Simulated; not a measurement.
# Sc3CrC4, LDA with spin-orbit coupling: a self-consistent calculation at fixed positions

Program: an electronic-structure code (development build), plane waves with its own PAW datasets. The cell is a known structure type with other elements put in, at an estimated volume. It was generated, and needn't be a real material.

## Input

Lengths are in Å, energies in eV and positions fractional. Keys for the starting density, mixing and convergence are left out.

```yaml
crystal:
  lattice:
    - [0.0, 4.429375, 0.0]
    - [3.426612, 0.0, 0.0]
    - [1.713306, 2.214688, -6.072792]
  atoms:
    - { symbol: Sc, position: [0.0, 0.5, 0.0] }
    - { symbol: Sc, position: [0.68806, 0.68806, 0.62388] }
    - { symbol: Sc, position: [0.31194, 0.31194, 0.37612] }
    - { symbol: Cr, position: [0.5, 0.0, 0.0], spin: 3, spin_axis: [0.25621, 0.33118, -0.90812] }
    - { symbol: C, position: [0.04146, 0.87509, 0.24982] }
    - { symbol: C, position: [0.70872, 0.87509, 0.24982] }
    - { symbol: C, position: [0.95854, 0.12491, 0.75018] }
    - { symbol: C, position: [0.29128, 0.12491, 0.75018] }
kpoints:
  mp_grid: { grid: [4, 6, 3], shift: [0.5, 0.0, 0.0] }
magnetization:
  noncollinear: true
  spin_orbit: true
scf:
  occupations: { method: fermi_dirac }
hamiltonian:
  pseudopotentials: { kind: paw_fr }
  xc: lda
basis:
  ecutwfc: 420
```

## Result

- Free energy: -10566.1951 eV per cell, -1320.7744 eV per atom (its zero depends on the PAW datasets)
- Energy extrapolated to zero smearing: -10566.1268 eV per cell
- Valence electrons: 63
- k-points at the start of the run: 36
- Spin: spinor wavefunctions
- Total spin moment of the cell: about (0.2, 0.2, -0.6) μB

Electrons near each atom are the smooth valence density's integral over a sphere (radii in Å: Sc 1.40, Cr 1.40, C 1.06). The spheres may overlap, only waves up to 11 Å⁻¹ are summed, and the values aren't ionic charges. The spin moments are the program's own, under a smooth weight round each atom that overlaps its neighbours', so an atom can show some of a neighbour's spin and they needn't add up to the total.

| Atom | Electrons | Spin moment (x, y, z), μB |
|---|---|---|
| Sc 1 | 10.01 | 0.00, 0.00, 0.01 |
| Sc 2 | 9.87 | 0.00, 0.01, -0.01 |
| Sc 3 | 9.87 | 0.00, 0.01, -0.01 |
| Cr 4 | 13.91 | 0.15, 0.19, -0.52 |
| C 5 | 4.05 | 0.00, 0.01, -0.01 |
| C 6 | 4.05 | 0.00, 0.01, -0.01 |
| C 7 | 4.05 | 0.00, 0.01, -0.01 |
| C 8 | 4.05 | 0.00, 0.01, -0.01 |

Long-wave Fourier components of the smooth valence density, as its integral over the cell times exp(-iG·r), in electrons:

| h k l | d, Å | Re | Im |
|---|---|---|---|
| 0 0 1 | 6.073 | 8.64 | 0.00 |
| 1 0 1 | 4.161 | -5.06 | 0.00 |
| 1 0 0 | 4.161 | -5.06 | 0.00 |
| 0 1 0 | 3.298 | 5.16 | 0.00 |
| 0 1 1 | 3.298 | 5.16 | 0.00 |
| 0 0 2 | 3.036 | 6.61 | 0.00 |
| 1 0 2 | 2.988 | 5.41 | 0.00 |
| 1 0 -1 | 2.988 | 5.41 | 0.00 |
| 1 1 1 | 2.710 | 1.32 | 0.00 |
| 1 -1 0 | 2.710 | 1.32 | 0.00 |
| 0 1 2 | 2.615 | 7.37 | 0.00 |
| 0 1 -1 | 2.615 | 7.37 | 0.00 |
| 1 1 2 | 2.475 | -20.9 | 0.00 |
| 1 -1 1 | 2.475 | -20.9 | 0.00 |

This state isn't known to be the ground state.
